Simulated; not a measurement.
# Bi2Te2In, a composed functional: a self-consistent calculation at fixed positions

Program: an electronic-structure code (development build), plane waves with its own PAW datasets. The cell is a known structure type with other elements put in, at an estimated volume. It was generated, and needn't be a real material.

## Input

Lengths are in Å, energies in eV and positions fractional. Keys for the starting density, mixing and convergence are left out.

```yaml
crystal:
  lattice:
    - [0.90461, -4.225023, 0.0]
    - [0.90461, -2.015668, -3.713212]
    - [9.414287, 4.225023, 0.0]
  atoms:
    - { symbol: Bi, position: [0.784, 0.608, 0.176] }
    - { symbol: Bi, position: [0.216, 0.392, 0.824] }
    - { symbol: Te, position: [0.576, 0.212, 0.364] }
    - { symbol: Te, position: [0.424, 0.788, 0.636] }
    - { symbol: In, position: [0.0, 0.0, 0.0] }
kpoints:
  mp_grid: { grid: [5, 5, 2], shift: [0.0, 0.0, 0.0] }
magnetization:
  spin_polarized: false
scf:
  occupations: { method: fermi_dirac, width: 0.0389 }
  lower_state_search: "off"
hamiltonian:
  pseudopotentials: { kind: paw }
  xc: { exchange: r2scan, correlation: pbesol }
basis:
  ecutwfc: 500
```

## Result

- Free energy: -44480.5328 eV per cell, -8896.1066 eV per atom (its zero depends on the PAW datasets)
- Energy extrapolated to zero smearing: -44480.5249 eV per cell
- Valence electrons: 75
- k-points at the start of the run: 18
- Spin: not polarised

Electrons near each atom are the smooth valence density's integral over a sphere (radii in Å: Bi 1.40, Te 1.40, In 1.40). The spheres may overlap, only waves up to 11 Å⁻¹ are summed, and the values aren't ionic charges.

| Atom | Electrons |
|---|---|
| Bi 1 | 12.78 |
| Bi 2 | 12.78 |
| Te 3 | 13.98 |
| Te 4 | 13.98 |
| In 5 | 11.49 |

Long-wave Fourier components of the smooth valence density, as its integral over the cell times exp(-iG·r), in electrons:

| h k l | d, Å | Re | Im |
|---|---|---|---|
| 0 0 1 | 10.013 | 4.89 | 0.00 |
| 0 0 2 | 5.006 | -6.89 | 0.00 |
| 0 1 0 | 3.713 | -0.81 | 0.00 |
| 1 0 -1 | 3.713 | -0.80 | 0.00 |
| 1 1 0 | 3.713 | -0.81 | 0.00 |
| 0 1 1 | 3.631 | -6.54 | 0.00 |
| 1 0 0 | 3.631 | -6.54 | 0.00 |
| 1 1 -1 | 3.631 | -6.54 | 0.00 |
| 1 0 -2 | 3.349 | 4.14 | 0.00 |
| 1 1 1 | 3.349 | 4.12 | 0.00 |
| 0 1 -1 | 3.349 | 4.12 | 0.00 |
| 0 0 3 | 3.338 | 8.11 | 0.00 |
| 0 1 2 | 3.176 | 42.3 | 0.00 |
| 1 0 1 | 3.176 | 42.3 | 0.00 |

This state isn't known to be the ground state.
